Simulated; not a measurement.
# K2Cu2Lu2S6, PBE: a self-consistent calculation at fixed positions

Program: an electronic-structure code (development build), plane waves with its own PAW datasets. The cell is a known structure type with other elements put in, then strained and with its atoms displaced. It was generated, and needn't be a real material.

## Input

Lengths are in Å, energies in eV and positions fractional. Keys for the starting density, mixing and convergence are left out.

```yaml
crystal:
  lattice:
    - [4.029971, -0.004093, 0.05498]
    - [2.022041, -7.305941, -0.000415]
    - [-0.14122, -0.041579, -10.276746]
  atoms:
    - { symbol: K, position: [0.715855, 0.521628, 0.757708] }
    - { symbol: K, position: [0.239092, 0.487352, 0.252977] }
    - { symbol: Cu, position: [0.476898, 0.079543, 0.753193] }
    - { symbol: Cu, position: [0.520977, 0.904711, 0.246576] }
    - { symbol: Lu, position: [0.118574, 0.984612, 0.022885] }
    - { symbol: Lu, position: [0.898825, 0.013349, 0.481191] }
    - { symbol: S, position: [0.110991, 0.881287, 0.76755] }
    - { symbol: S, position: [0.96992, 0.133718, 0.25048] }
    - { symbol: S, position: [0.388417, 0.286966, 0.976245] }
    - { symbol: S, position: [0.627739, 0.706798, 0.460908] }
    - { symbol: S, position: [0.684431, 0.729997, 0.034016] }
    - { symbol: S, position: [0.444671, 0.268111, 0.530408] }
kpoints:
  mp_grid: { grid: [5, 3, 2], shift: [0.0, 0.0, 0.0] }
magnetization:
  spin_polarized: false
scf:
  occupations: { method: fermi_dirac }
  lower_state_search: "off"
hamiltonian:
  pseudopotentials: { kind: paw }
  xc: pbe
basis:
  ecutwfc: 420
```

## Result

- Free energy: -51214.6290 eV per cell, -4267.8857 eV per atom (its zero depends on the PAW datasets)
- Energy extrapolated to zero smearing: -51214.4688 eV per cell
- Valence electrons: 142
- k-points at the start of the run: 16
- Spin: not polarised

Electrons near each atom are the smooth valence density's integral over a sphere (radii in Å: K 1.40, Cu 1.40, Lu 1.40, S 1.32). The spheres may overlap, only waves up to 11 Å⁻¹ are summed, and the values aren't ionic charges.

| Atom | Electrons |
|---|---|
| K 1 | 7.83 |
| K 2 | 7.85 |
| Cu 3 | 18.18 |
| Cu 4 | 18.32 |
| Lu 5 | 22.84 |
| Lu 6 | 22.91 |
| S 7 | 5.25 |
| S 8 | 5.35 |
| S 9 | 5.11 |
| S 10 | 5.14 |
| S 11 | 5.27 |
| S 12 | 5.32 |

Long-wave Fourier components of the smooth valence density, as its integral over the cell times exp(-iG·r), in electrons:

| h k l | d, Å | Re | Im |
|---|---|---|---|
| 0 0 1 | 10.274 | 1.62 | -6.96 |
| 0 1 0 | 7.304 | 64.2 | 1.84 |
| 0 1 1 | 5.975 | 14.5 | 0.36 |
| 0 1 -1 | 5.931 | -12.8 | 8.98 |
| 0 0 2 | 5.137 | 1.08 | 0.78 |
| 0 1 2 | 4.217 | 15.6 | -3.20 |
| 0 1 -2 | 4.186 | 14.6 | -0.03 |
| 1 1 0 | 3.886 | 1.35 | -3.49 |
| 1 0 0 | 3.882 | -6.67 | -1.23 |
| 1 0 -1 | 3.666 | 2.90 | -17.9 |
| 1 1 -1 | 3.664 | 2.56 | -18.8 |
| 0 2 0 | 3.652 | 49.8 | 0.92 |
| 1 1 1 | 3.606 | -9.01 | -22.7 |
| 1 0 1 | 3.597 | -3.30 | -30.3 |

This state isn't known to be the ground state.
